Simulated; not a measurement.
# Ni2F4, ωPBEh: a self-consistent calculation at fixed positions

Program: an electronic-structure code (development build), plane waves with its own PAW datasets. The cell matches entry 9007538 of the Crystallography Open Database, at 1.008 times its volume per atom.

## Input

Lengths are in Å, energies in eV and positions fractional. Keys for the starting density, mixing and convergence are left out.

```yaml
crystal:
  lattice:
    - [4.66210189, 0.0, 0.0]
    - [0.0, 4.66210189, 0.0]
    - [0.0, 0.0, 3.09195875]
  atoms:
    - { symbol: Ni, position: [0.0, 0.0, 0.0], spin: 2.0 }
    - { symbol: Ni, position: [0.5, 0.5, 0.5], spin: -2.0 }
    - { symbol: F, position: [0.3012, 0.3012, 0.0] }
    - { symbol: F, position: [0.1988, 0.8012, 0.5] }
    - { symbol: F, position: [0.6988, 0.6988, 0.0] }
    - { symbol: F, position: [0.8012, 0.1988, 0.5] }
kpoints:
  mp_grid: { grid: [4, 4, 6], shift: [0, 0, 0] }
magnetization:
  spin_polarized: true
scf:
  occupations: { method: fermi_dirac }
hamiltonian:
  pseudopotentials: { kind: paw }
  xc: wpbeh
basis:
  ecutwfc: 420
```

## Result

- Free energy: -14913.7534 eV per cell, -2485.6256 eV per atom (its zero depends on the PAW datasets)
- Energy extrapolated to zero smearing: -14913.7534 eV per cell
- Valence electrons: 64
- k-points at the start of the run: 28
- Spin: collinear
- Total spin moment of the cell: about 0.0 μB

Electrons near each atom are the smooth valence density's integral over a sphere (radii in Å: Ni 1.38, F 0.96). The spheres may overlap, only waves up to 11 Å⁻¹ are summed, and the values aren't ionic charges. The spin moments are the program's own, from other spheres that don't overlap.

| Atom | Electrons | Spin moment, μB |
|---|---|---|
| Ni 1 | 17.50 | 1.75 |
| Ni 2 | 17.50 | -1.75 |
| F 3 | 6.77 | -0.03 |
| F 4 | 6.77 | 0.03 |
| F 5 | 6.77 | -0.03 |
| F 6 | 6.77 | 0.03 |

Long-wave Fourier components of the smooth valence density, as its integral over the cell times exp(-iG·r), in electrons:

| h k l | d, Å | Re | Im |
|---|---|---|---|
| 1 1 0 | 3.297 | 30.1 | 0.00 |
| 1 -1 0 | 3.297 | 30.1 | 0.00 |
| 0 1 1 | 2.577 | 18.5 | 0.00 |
| 0 1 -1 | 2.577 | 18.5 | 0.00 |
| 1 0 1 | 2.577 | 18.5 | 0.00 |
| 1 0 -1 | 2.577 | 18.5 | 0.00 |
| 0 2 0 | 2.331 | 8.65 | 0.00 |
| 2 0 0 | 2.331 | 8.65 | 0.00 |
| 1 1 1 | 2.255 | -16.2 | 0.00 |
| 1 1 -1 | 2.255 | -16.2 | 0.00 |
| 1 -1 1 | 2.255 | 16.2 | 0.00 |
| 1 -1 -1 | 2.255 | 16.2 | 0.00 |
| 1 2 0 | 2.085 | 9.53 | 0.00 |
| 1 -2 0 | 2.085 | -9.53 | 0.00 |

This state isn't known to be the ground state.
